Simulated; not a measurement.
# Tl2O4H4, a composed functional: a self-consistent calculation at fixed positions

Program: an electronic-structure code (development build), plane waves with its own PAW datasets. The cell is a known structure type with other elements put in, then strained and with its atoms displaced. It was generated, and needn't be a real material.

## Input

Lengths are in Å, energies in eV and positions fractional. Keys for the starting density, mixing and convergence are left out.

```yaml
crystal:
  lattice:
    - [3.347144, -0.025724, 0.020131]
    - [1.719804, -5.941939, 0.11066]
    - [-0.035906, 0.099833, -5.917221]
  atoms:
    - { symbol: Tl, position: [0.192038, 0.642961, 0.754731] }
    - { symbol: Tl, position: [0.824405, 0.36259, 0.244187] }
    - { symbol: O, position: [0.569177, 0.882413, 0.745861] }
    - { symbol: O, position: [0.433381, 0.114802, 0.237469] }
    - { symbol: O, position: [0.794071, 0.400139, 0.795993] }
    - { symbol: O, position: [0.204834, 0.593863, 0.308039] }
    - { symbol: H, position: [0.507783, 0.991421, 0.591502] }
    - { symbol: H, position: [0.491692, 0.012238, 0.084339] }
    - { symbol: H, position: [0.898516, 0.206497, 0.807376] }
    - { symbol: H, position: [0.089937, 0.804118, 0.302423] }
kpoints:
  mp_grid: { grid: [6, 3, 3], shift: [0.5, 0.0, 0.5] }
magnetization:
  spin_polarized: false
scf:
  occupations: { method: gaussian, width: 0.0368 }
  lower_state_search: "off"
hamiltonian:
  pseudopotentials: { kind: paw }
  xc: { exchange: { b88: 0.51, rpbe: 0.49 }, correlation: lyp }
basis:
  ecutwfc: 420
```

## Result

- Free energy: -25252.3173 eV per cell, -2525.2317 eV per atom (its zero depends on the PAW datasets)
- Energy extrapolated to zero smearing: -25252.3165 eV per cell
- Valence electrons: 54
- k-points at the start of the run: 27
- Spin: not polarised

Electrons near each atom are the smooth valence density's integral over a sphere (radii in Å: Tl 1.40, O 0.95, H 0.66). The spheres may overlap, only waves up to 11 Å⁻¹ are summed, and the values aren't ionic charges.

| Atom | Electrons |
|---|---|
| Tl 1 | 11.39 |
| Tl 2 | 11.38 |
| O 3 | 5.70 |
| O 4 | 5.73 |
| O 5 | 5.68 |
| O 6 | 5.64 |
| H 7 | 0.72 |
| H 8 | 0.82 |
| H 9 | 0.70 |
| H 10 | 0.59 |

Long-wave Fourier components of the smooth valence density, as its integral over the cell times exp(-iG·r), in electrons:

| h k l | d, Å | Re | Im |
|---|---|---|---|
| 0 1 0 | 5.926 | -12.4 | 0.10 |
| 0 0 1 | 5.914 | 0.65 | 0.18 |
| 0 1 -1 | 4.259 | 14.4 | -3.04 |
| 0 1 1 | 4.117 | -13.8 | -2.70 |
| 1 1 0 | 3.234 | 0.46 | -0.38 |
| 1 0 0 | 3.208 | -0.18 | -0.19 |
| 0 2 0 | 2.963 | 1.68 | 0.26 |
| 0 0 2 | 2.957 | -29.9 | 4.11 |
| 1 1 -1 | 2.862 | 0.74 | -3.67 |
| 1 0 -1 | 2.822 | -0.08 | 3.18 |
| 1 0 1 | 2.817 | -0.19 | 1.98 |
| 1 1 1 | 2.813 | -0.80 | -1.69 |
| 0 2 -1 | 2.686 | 3.02 | 2.62 |
| 0 1 -2 | 2.682 | 8.21 | 5.39 |

This state isn't known to be the ground state.
